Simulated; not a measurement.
# F4, r2SCAN: a self-consistent calculation at fixed positions

Program: an electronic-structure code (development build), plane waves with its own PAW datasets. The cell is a known structure type with other elements put in, then strained and with its atoms displaced. It was generated, and needn't be a real material.

## Input

Lengths are in Å, energies in eV and positions fractional. Keys for the starting density, mixing and convergence are left out.

```yaml
crystal:
  lattice:
    - [1.173177, 2.210287, 0.112974]
    - [-1.294771, 2.280489, -0.015382]
    - [0.41566, 0.182464, 7.806651]
  atoms:
    - { symbol: F, position: [0.061269, 0.967194, 0.008331] }
    - { symbol: F, position: [0.042924, 0.007841, 0.509088] }
    - { symbol: F, position: [0.372998, 0.260963, 0.755373] }
    - { symbol: F, position: [0.667702, 0.650355, 0.261929] }
kpoints:
  mp_grid: { grid: [8, 8, 3], shift: [0.0, 0.0, 0.5] }
magnetization:
  spin_polarized: false
scf:
  occupations: { method: cold, width: 0.0151 }
  lower_state_search: "off"
hamiltonian:
  pseudopotentials: { kind: paw }
  xc: r2scan
basis:
  ecutwfc: 500
```

## Result

- Free energy: -3222.4951 eV per cell, -805.6238 eV per atom (its zero depends on the PAW datasets)
- Energy extrapolated to zero smearing: -3222.4952 eV per cell
- Valence electrons: 28
- k-points at the start of the run: 98
- Spin: not polarised

Electrons near each atom are the smooth valence density's integral over a sphere (radii in Å: F 0.96). The spheres may overlap, only waves up to 11 Å⁻¹ are summed, and the values aren't ionic charges.

| Atom | Electrons |
|---|---|
| F 1 | 6.27 |
| F 2 | 6.27 |
| F 3 | 6.27 |
| F 4 | 6.27 |

Long-wave Fourier components of the smooth valence density, as its integral over the cell times exp(-iG·r), in electrons:

| h k l | d, Å | Re | Im |
|---|---|---|---|
| 0 0 1 | 7.768 | -0.27 | 0.05 |
| 0 0 3 | 2.589 | 0.58 | -0.02 |
| 1 1 0 | 2.241 | 3.64 | -2.78 |
| 0 1 0 | 2.208 | 5.57 | -0.12 |
| 1 1 1 | 2.182 | -6.62 | -0.10 |
| 0 1 -1 | 2.166 | -7.36 | -1.49 |
| 1 1 -1 | 2.125 | 6.88 | 1.95 |
| 1 0 0 | 2.101 | 2.81 | -1.97 |
| 1 0 1 | 2.089 | 6.23 | -1.59 |
| 0 1 1 | 2.085 | 7.36 | 2.72 |
| 1 1 2 | 1.984 | 11.4 | -2.46 |
| 0 1 -2 | 1.982 | 10.0 | 2.49 |
| 1 0 -1 | 1.972 | -6.11 | 0.00 |
| 1 0 2 | 1.944 | 10.8 | -4.11 |

This state isn't known to be the ground state.
